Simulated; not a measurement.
# Cd2Cr6N2, PBE +U: a self-consistent calculation at fixed positions

Program: an electronic-structure code (development build), plane waves with its own PAW datasets. The cell is a known structure type with other elements put in, at an estimated volume. It was generated, and needn't be a real material.

## Input

Lengths are in Å, energies in eV and positions fractional. Keys for the starting density, mixing and convergence are left out.

```yaml
crystal:
  lattice:
    - [3.924107, 3.924107, 0.0]
    - [0.0, 3.924107, 3.924107]
    - [3.924107, 0.0, 3.924107]
  atoms:
    - { symbol: Cd, position: [0.0, 0.0, 0.0] }
    - { symbol: Cd, position: [0.5, 0.5, 0.5] }
    - { symbol: Cr, position: [0.0, 0.5, 0.0], spin: 3.0 }
    - { symbol: Cr, position: [0.5, 0.0, 0.5], spin: 3.0 }
    - { symbol: Cr, position: [0.0, 0.0, 0.5], spin: 3.0 }
    - { symbol: Cr, position: [0.5, 0.5, 0.0], spin: 3.0 }
    - { symbol: Cr, position: [0.0, 0.5, 0.5], spin: 3.0 }
    - { symbol: Cr, position: [0.5, 0.0, 0.0], spin: 3.0 }
    - { symbol: "N", position: [0.25, 0.25, 0.25] }
    - { symbol: "N", position: [0.75, 0.75, 0.75] }
kpoints:
  mp_grid: { grid: [4, 4, 4], shift: [0.0, 0.0, 0.0] }
magnetization:
  spin_polarized: true
scf:
  occupations: { method: fermi_dirac }
hamiltonian:
  pseudopotentials: { kind: paw }
  xc: pbe
  hubbard:
    sites: [{ species: Cr, l: d, u_eff: 5.4 }]
    projectors: all-electron-ortho-atomic
basis:
  ecutwfc: 420
```

## Result

- Free energy: -37523.8605 eV per cell, -3752.3861 eV per atom (its zero depends on the PAW datasets)
- Energy extrapolated to zero smearing: -37523.8222 eV per cell
- Valence electrons: 134
- k-points at the start of the run: 36 (the crystal's symmetry wasn't imposed)
- Spin: collinear
- Total spin moment of the cell: about 0.0 μB

Electrons near each atom are the smooth valence density's integral over a sphere (radii in Å: Cd 1.40, Cr 1.40, N 1.02). The spheres may overlap, only waves up to 11 Å⁻¹ are summed, and the values aren't ionic charges. The spin moments are the program's own, from other spheres that don't overlap.

| Atom | Electrons | Spin moment, μB |
|---|---|---|
| Cd 1 | 19.16 | 0.00 |
| Cd 2 | 19.16 | 0.00 |
| Cr 3 | 13.91 | -2.97 |
| Cr 4 | 13.91 | -2.97 |
| Cr 5 | 13.88 | 2.95 |
| Cr 6 | 13.88 | -2.95 |
| Cr 7 | 13.91 | 2.97 |
| Cr 8 | 13.91 | 2.97 |
| N 9 | 5.32 | 0.00 |
| N 10 | 5.32 | 0.00 |

Long-wave Fourier components of the smooth valence density, as its integral over the cell times exp(-iG·r), in electrons:

| h k l | d, Å | Re | Im |
|---|---|---|---|
| 0 1 1 | 3.924 | 1.38 | 0.00 |
| 1 0 1 | 3.924 | 1.38 | 0.00 |
| 1 1 0 | 3.924 | 1.31 | 0.00 |
| 0 1 -1 | 2.775 | 14.0 | 0.00 |
| 1 0 -1 | 2.775 | 14.0 | 0.00 |
| 1 1 2 | 2.775 | 13.9 | 0.00 |
| 1 2 1 | 2.775 | 14.0 | 0.00 |
| 1 -1 0 | 2.775 | 13.9 | 0.00 |
| 2 1 1 | 2.775 | 14.0 | 0.00 |
| 1 0 2 | 2.366 | -0.03 | 0.00 |
| 1 -1 1 | 2.366 | 0.03 | 0.00 |
| 2 0 1 | 2.366 | 0.03 | 0.00 |
| 2 1 2 | 2.366 | -0.03 | 0.00 |
| 0 1 2 | 2.366 | 0.03 | 0.00 |

This state isn't known to be the ground state.
